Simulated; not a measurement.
# IrO6K2Sr, r2SCAN: a self-consistent calculation at fixed positions

Program: an electronic-structure code (development build), plane waves with its own PAW datasets. The cell is a known structure type with other elements put in, at an estimated volume. It was generated, and needn't be a real material.

## Input

Lengths are in Å, energies in eV and positions fractional. Keys for the starting density, mixing and convergence are left out.

```yaml
crystal:
  lattice:
    - [6.072645, 0.0, 0.0]
    - [2.992156, 5.28432, 0.0]
    - [2.992156, 1.744275, 4.988136]
  atoms:
    - { symbol: Ir, position: [0.5, 0.5, 0.5] }
    - { symbol: O, position: [0.7222, 0.7222, 0.2747] }
    - { symbol: O, position: [0.2747, 0.7222, 0.7222] }
    - { symbol: O, position: [0.7222, 0.2747, 0.7222] }
    - { symbol: O, position: [0.2778, 0.2778, 0.7253] }
    - { symbol: O, position: [0.2778, 0.7253, 0.2778] }
    - { symbol: O, position: [0.7253, 0.2778, 0.2778] }
    - { symbol: K, position: [0.2505, 0.2505, 0.2505] }
    - { symbol: K, position: [0.7495, 0.7495, 0.7495] }
    - { symbol: Sr, position: [0.0, 0.0, 0.0] }
kpoints:
  mp_grid: { grid: [4, 4, 4], shift: [0.0, 0.0, 0.0] }
magnetization:
  spin_polarized: false
scf:
  occupations: { method: gaussian, width: 0.0267 }
  lower_state_search: "off"
hamiltonian:
  pseudopotentials: { kind: paw }
  xc: r2scan
basis:
  ecutwfc: 500
```

## Result

- Free energy: -21999.5219 eV per cell, -2199.9522 eV per atom (its zero depends on the PAW datasets)
- Energy extrapolated to zero smearing: -21999.5192 eV per cell
- Valence electrons: 81
- k-points at the start of the run: 13
- Spin: not polarised

Electrons near each atom are the smooth valence density's integral over a sphere (radii in Å: Ir 1.40, O 0.95, K 1.40, Sr 1.40). The spheres may overlap, only waves up to 11 Å⁻¹ are summed, and the values aren't ionic charges.

| Atom | Electrons |
|---|---|
| Ir 1 | 16.81 |
| O 2 | 5.64 |
| O 3 | 5.64 |
| O 4 | 5.64 |
| O 5 | 5.64 |
| O 6 | 5.64 |
| O 7 | 5.64 |
| K 8 | 7.81 |
| K 9 | 7.81 |
| Sr 10 | 8.20 |

Long-wave Fourier components of the smooth valence density, as its integral over the cell times exp(-iG·r), in electrons:

| h k l | d, Å | Re | Im |
|---|---|---|---|
| 0 0 1 | 4.988 | -11.7 | 0.00 |
| 0 1 0 | 4.988 | -11.7 | 0.00 |
| 1 0 0 | 4.988 | -11.7 | 0.00 |
| 1 1 1 | 4.940 | -12.3 | 0.00 |
| 0 1 1 | 4.309 | 17.2 | 0.00 |
| 1 0 1 | 4.309 | 17.2 | 0.00 |
| 1 1 0 | 4.309 | 17.2 | 0.00 |
| 1 0 -1 | 3.058 | 16.6 | 0.00 |
| 1 -1 0 | 3.058 | 16.6 | 0.00 |
| 0 1 -1 | 3.058 | 16.6 | 0.00 |
| 1 1 2 | 3.036 | 16.7 | 0.00 |
| 1 2 1 | 3.036 | 16.7 | 0.00 |
| 2 1 1 | 3.036 | 16.7 | 0.00 |
| 1 1 -1 | 2.607 | -2.94 | 0.00 |

This state isn't known to be the ground state.
